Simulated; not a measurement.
# Se4Cm2, PBE: a self-consistent calculation at fixed positions

Program: an electronic-structure code (development build), plane waves with its own PAW datasets. The cell is strained, with displaced atoms. It was generated, and needn't be a real material.

## Input

Lengths are in Å, energies in eV and positions fractional. Keys for the starting density, mixing and convergence are left out.

```yaml
crystal:
  lattice:
    - [3.944421, -0.006673, -0.100043]
    - [-0.006673, 4.293615, 0.034126]
    - [-0.20441, 0.069726, 8.567659]
  atoms:
    - { symbol: Se, position: [0.023386, 0.040257, 0.012323], spin: 0.0 }
    - { symbol: Se, position: [0.478069, 0.506742, 0.023427], spin: 0.0 }
    - { symbol: Se, position: [0.497617, 0.986474, 0.657133], spin: 0.0 }
    - { symbol: Se, position: [0.961238, 0.508871, 0.34323], spin: 0.0 }
    - { symbol: Cm, position: [0.532676, 0.016577, 0.291894], spin: 7.0 }
    - { symbol: Cm, position: [0.890995, 0.490337, 0.736195], spin: -7.0 }
kpoints:
  mp_grid: { grid: [5, 4, 2], shift: [0.5, 0.0, 0.5] }
magnetization:
  spin_polarized: true
scf:
  occupations: { method: fermi_dirac, width: 0.0115 }
hamiltonian:
  pseudopotentials: { kind: paw }
  xc: pbe
basis:
  ecutwfc: 420
```

## Result

- Free energy: -54272.7866 eV per cell, -9045.4644 eV per atom (its zero depends on the PAW datasets)
- Energy extrapolated to zero smearing: -54272.7866 eV per cell
- Valence electrons: 100
- k-points at the start of the run: 20
- Spin: collinear
- Total spin moment of the cell: about 0.0 μB

Electrons near each atom are the smooth valence density's integral over a sphere (radii in Å: Se 1.40, Cm 1.40). The spheres may overlap, only waves up to 11 Å⁻¹ are summed, and the values aren't ionic charges. The spin moments are the program's own, from other spheres that don't overlap.

| Atom | Electrons | Spin moment, μB |
|---|---|---|
| Se 1 | 14.95 | 0.00 |
| Se 2 | 14.94 | 0.00 |
| Se 3 | 15.17 | 0.00 |
| Se 4 | 15.15 | 0.00 |
| Cm 5 | 15.38 | 6.52 |
| Cm 6 | 15.35 | -6.51 |

Long-wave Fourier components of the smooth valence density, as its integral over the cell times exp(-iG·r), in electrons:

| h k l | d, Å | Re | Im |
|---|---|---|---|
| 0 0 1 | 8.559 | 7.67 | -2.88 |
| 0 1 0 | 4.293 | -0.45 | -2.94 |
| 0 0 2 | 4.279 | -8.37 | -1.55 |
| 1 0 0 | 3.941 | -2.87 | 9.45 |
| 0 1 1 | 3.862 | -3.22 | -4.49 |
| 0 1 -1 | 3.813 | -1.31 | -1.91 |
| 1 0 -1 | 3.648 | 5.09 | -6.43 |
| 1 0 1 | 3.515 | -0.30 | -6.03 |
| 0 1 2 | 3.055 | 1.57 | -13.7 |
| 0 1 -2 | 3.007 | 0.69 | 10.8 |
| 1 0 -2 | 2.973 | 4.48 | -26.8 |
| 1 -1 0 | 2.907 | -16.5 | -3.84 |
| 1 1 0 | 2.899 | -16.3 | -9.65 |
| 0 0 3 | 2.853 | 49.1 | -9.31 |

This state isn't known to be the ground state. An open f shell has many self-consistent states, and a run often ends in a higher one.
